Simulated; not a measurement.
# Rh2P, PBE: a self-consistent calculation at fixed positions

Program: an electronic-structure code (development build), plane waves with its own PAW datasets. The cell is strained, with displaced atoms. It was generated, and needn't be a real material.

## Input

Lengths are in Å, energies in eV and positions fractional. Keys for the starting density, mixing and convergence are left out.

```yaml
crystal:
  lattice:
    - [0.134767, 2.786906, 2.861999]
    - [2.85117, 0.13943, 2.857336]
    - [2.960463, 2.891536, 0.030137]
  atoms:
    - { symbol: Rh, position: [0.276634, 0.22145, 0.23576] }
    - { symbol: Rh, position: [0.796626, 0.704591, 0.670059] }
    - { symbol: P, position: [0.984255, 0.991204, 0.006976] }
kpoints:
  mp_grid: { grid: [6, 6, 5], shift: [0.0, 0.5, 0.5] }
magnetization:
  spin_polarized: false
scf:
  occupations: { method: fermi_dirac }
  lower_state_search: "off"
hamiltonian:
  pseudopotentials: { kind: paw }
  xc: pbe
basis:
  ecutwfc: 420
```

## Result

- Free energy: -13563.0365 eV per cell, -4521.0122 eV per atom (its zero depends on the PAW datasets)
- Energy extrapolated to zero smearing: -13563.0124 eV per cell
- Valence electrons: 39
- k-points at the start of the run: 90
- Spin: not polarised

Electrons near each atom are the smooth valence density's integral over a sphere (radii in Å: Rh 1.40, P 1.39). The spheres may overlap, only waves up to 11 Å⁻¹ are summed, and the values aren't ionic charges.

| Atom | Electrons |
|---|---|
| Rh 1 | 16.52 |
| Rh 2 | 16.58 |
| P 3 | 5.42 |

Long-wave Fourier components of the smooth valence density, as the integral over the cell of the density times exp(-iG·r), in electrons:

| h k l | d, Å | Re | Im |
|---|---|---|---|
| 1 1 1 | 3.369 | 6.54 | 1.60 |
| 0 0 1 | 3.322 | -2.47 | -1.49 |
| 1 0 0 | 3.159 | 3.24 | -0.12 |
| 0 1 0 | 3.151 | 0.72 | -0.17 |
| 1 1 0 | 2.844 | -18.9 | 0.24 |
| 0 1 1 | 2.830 | -15.4 | -9.96 |
| 1 0 1 | 2.762 | -18.2 | -1.21 |
| 1 1 2 | 2.068 | 11.1 | 7.23 |
| 1 2 1 | 2.014 | 11.6 | 6.66 |
| 1 0 -1 | 1.998 | 11.4 | -6.39 |
| 2 1 1 | 1.993 | 13.4 | 0.95 |
| 0 1 -1 | 1.970 | 13.1 | -0.79 |
| 1 -1 0 | 1.896 | 11.0 | -5.41 |
| 1 2 2 | 1.752 | -3.18 | -3.53 |

This state isn't known to be the ground state.
